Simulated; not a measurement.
# Ba2O6NH3, r2SCAN with spin-orbit coupling: a self-consistent calculation at fixed positions

Program: an electronic-structure code (development build), plane waves with its own PAW datasets. The cell is strained, with displaced atoms. It was generated, and needn't be a real material.

## Input

Lengths are in Å, energies in eV and positions fractional. Keys for the starting density, mixing and convergence are left out.

```yaml
crystal:
  lattice:
    - [3.523094, 6.163353, 0.038401]
    - [-3.561128, 6.185312, 0.011859]
    - [0.014614, 0.015976, 3.96736]
  atoms:
    - { symbol: Ba, position: [0.319565, 0.339792, 0.989599] }
    - { symbol: Ba, position: [0.668342, 0.659173, 0.011566] }
    - { symbol: O, position: [0.175511, 0.006411, 0.982133] }
    - { symbol: O, position: [0.010344, 0.814992, 0.996389] }
    - { symbol: O, position: [0.827423, 0.182389, 0.999634] }
    - { symbol: "N", position: [0.998133, 0.00547, 0.984699] }
    - { symbol: O, position: [0.448704, 0.552327, 0.496043] }
    - { symbol: O, position: [0.547447, 0.001935, 0.516532] }
    - { symbol: O, position: [0.994281, 0.451397, 0.502314] }
    - { symbol: H, position: [0.289338, 0.705203, 0.479481] }
    - { symbol: H, position: [0.695545, 0.003975, 0.502045] }
    - { symbol: H, position: [0.994112, 0.316864, 0.525902] }
kpoints:
  mp_grid: { grid: [3, 3, 5], shift: [0.5, 0.0, 0.5] }
magnetization:
  noncollinear: true
  spin_orbit: true
scf:
  occupations: { method: fermi_dirac }
hamiltonian:
  pseudopotentials: { kind: paw_fr }
  xc: r2scan
basis:
  ecutwfc: 500
```

## Result

- Free energy: -15749.4743 eV per cell, -1312.4562 eV per atom (its zero depends on the PAW datasets)
- Energy extrapolated to zero smearing: -15749.4743 eV per cell
- Valence electrons: 64
- k-points at the start of the run: 23
- Spin: spinor wavefunctions, with every site's spin moment under 0.01 μB

Electrons near each atom are the smooth valence density's integral over a sphere (radii in Å: Ba 1.40, O 0.95, N 1.02, H 0.66). The spheres may overlap, only waves up to 11 Å⁻¹ are summed, and the values aren't ionic charges.

| Atom | Electrons |
|---|---|
| Ba 1 | 7.32 |
| Ba 2 | 7.32 |
| O 3 | 5.97 |
| O 4 | 5.85 |
| O 5 | 6.02 |
| N 6 | 6.55 |
| O 7 | 5.69 |
| O 8 | 5.72 |
| O 9 | 5.83 |
| H 10 | 0.77 |
| H 11 | 0.86 |
| H 12 | 1.07 |

Long-wave Fourier components of the smooth valence density, as its integral over the cell times exp(-iG·r), in electrons:

| h k l | d, Å | Re | Im |
|---|---|---|---|
| 1 1 0 | 6.174 | 2.35 | -1.00 |
| 0 1 0 | 6.161 | 1.52 | -0.23 |
| 1 0 0 | 6.128 | 3.34 | -0.56 |
| 0 0 1 | 3.967 | 11.3 | 1.53 |
| 1 2 0 | 3.569 | 6.44 | 2.88 |
| 2 1 0 | 3.549 | 7.98 | -2.69 |
| 1 -1 0 | 3.542 | 6.49 | 2.72 |
| 1 1 1 | 3.350 | 11.9 | -0.66 |
| 1 0 1 | 3.346 | 13.4 | 0.00 |
| 0 1 -1 | 3.339 | 11.0 | -1.78 |
| 0 1 1 | 3.332 | 12.2 | 1.11 |
| 1 1 -1 | 3.325 | 12.2 | -0.25 |
| 1 0 -1 | 3.314 | 11.9 | -1.00 |
| 2 2 0 | 3.087 | 9.96 | -0.44 |

This state isn't known to be the ground state.
